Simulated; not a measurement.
# Ir12Ho, r2SCAN: a self-consistent calculation at fixed positions

Program: an electronic-structure code (development build), plane waves with its own PAW datasets. The cell is a known structure type with other elements put in, at an estimated volume. It was generated, and needn't be a real material.

## Input

Lengths are in Å, energies in eV and positions fractional. Keys for the starting density, mixing and convergence are left out.

```yaml
crystal:
  lattice:
    - [0.0, 0.0, 4.902413]
    - [4.416309, -4.416309, 2.451206]
    - [4.416309, 4.416309, -2.451206]
  atoms:
    - { symbol: Ir, position: [0.0, 0.36, 0.36] }
    - { symbol: Ir, position: [0.36, 0.64, 0.36] }
    - { symbol: Ir, position: [0.0, 0.64, 0.64] }
    - { symbol: Ir, position: [0.64, 0.36, 0.64] }
    - { symbol: Ir, position: [0.5, 0.0, 0.5] }
    - { symbol: Ir, position: [0.5, 0.5, 0.0] }
    - { symbol: Ir, position: [0.0, 0.0, 0.5] }
    - { symbol: Ir, position: [0.0, 0.5, 0.0] }
    - { symbol: Ir, position: [0.5, 0.78, 0.78] }
    - { symbol: Ir, position: [0.28, 0.22, 0.78] }
    - { symbol: Ir, position: [0.5, 0.22, 0.22] }
    - { symbol: Ir, position: [0.72, 0.78, 0.22] }
    - { symbol: Ho, position: [0.0, 0.0, 0.0] }
kpoints:
  mp_grid: { grid: [4, 3, 3], shift: [0.0, 0.5, 0.5] }
magnetization:
  spin_polarized: false
scf:
  occupations: { method: fermi_dirac }
  lower_state_search: standard
hamiltonian:
  pseudopotentials: { kind: paw }
  xc: r2scan
basis:
  ecutwfc: 500
```

## Result

- Free energy: -154710.6176 eV per cell, -11900.8167 eV per atom (its zero depends on the PAW datasets)
- Energy extrapolated to zero smearing: -154710.2517 eV per cell
- Valence electrons: 225
- k-points at the start of the run: 14
- Spin: not polarised

Electrons near each atom are the smooth valence density's integral over a sphere (radii in Å: Ir 1.40, Ho 1.40). The spheres may overlap, only waves up to 11 Å⁻¹ are summed, and the values aren't ionic charges.

| Atom | Electrons |
|---|---|
| Ir 1 | 16.21 |
| Ir 2 | 16.21 |
| Ir 3 | 16.21 |
| Ir 4 | 16.21 |
| Ir 5 | 16.67 |
| Ir 6 | 16.67 |
| Ir 7 | 16.67 |
| Ir 8 | 16.67 |
| Ir 9 | 16.40 |
| Ir 10 | 16.40 |
| Ir 11 | 16.40 |
| Ir 12 | 16.40 |
| Ho 13 | 18.92 |

Long-wave Fourier components of the smooth valence density, as its integral over the cell times exp(-iG·r), in electrons:

| h k l | d, Å | Re | Im |
|---|---|---|---|
| 0 0 1 | 6.246 | -8.12 | 0.00 |
| 0 1 0 | 6.246 | -8.12 | 0.00 |
| 0 1 1 | 4.416 | -12.5 | 0.00 |
| 0 1 -1 | 4.416 | -12.5 | 0.00 |
| 1 0 0 | 4.286 | -4.82 | 0.00 |
| 1 0 -1 | 4.286 | -4.82 | 0.00 |
| 1 1 0 | 4.286 | -4.82 | 0.00 |
| 1 1 -1 | 4.286 | -4.82 | 0.00 |
| 0 0 2 | 3.123 | 8.92 | 0.00 |
| 0 2 0 | 3.123 | 8.92 | 0.00 |
| 1 2 0 | 3.076 | 12.0 | 0.00 |
| 1 2 -1 | 3.076 | 12.0 | 0.00 |
| 1 0 1 | 3.076 | 12.0 | 0.00 |
| 1 0 -2 | 3.076 | 12.0 | 0.00 |

This state isn't known to be the ground state.
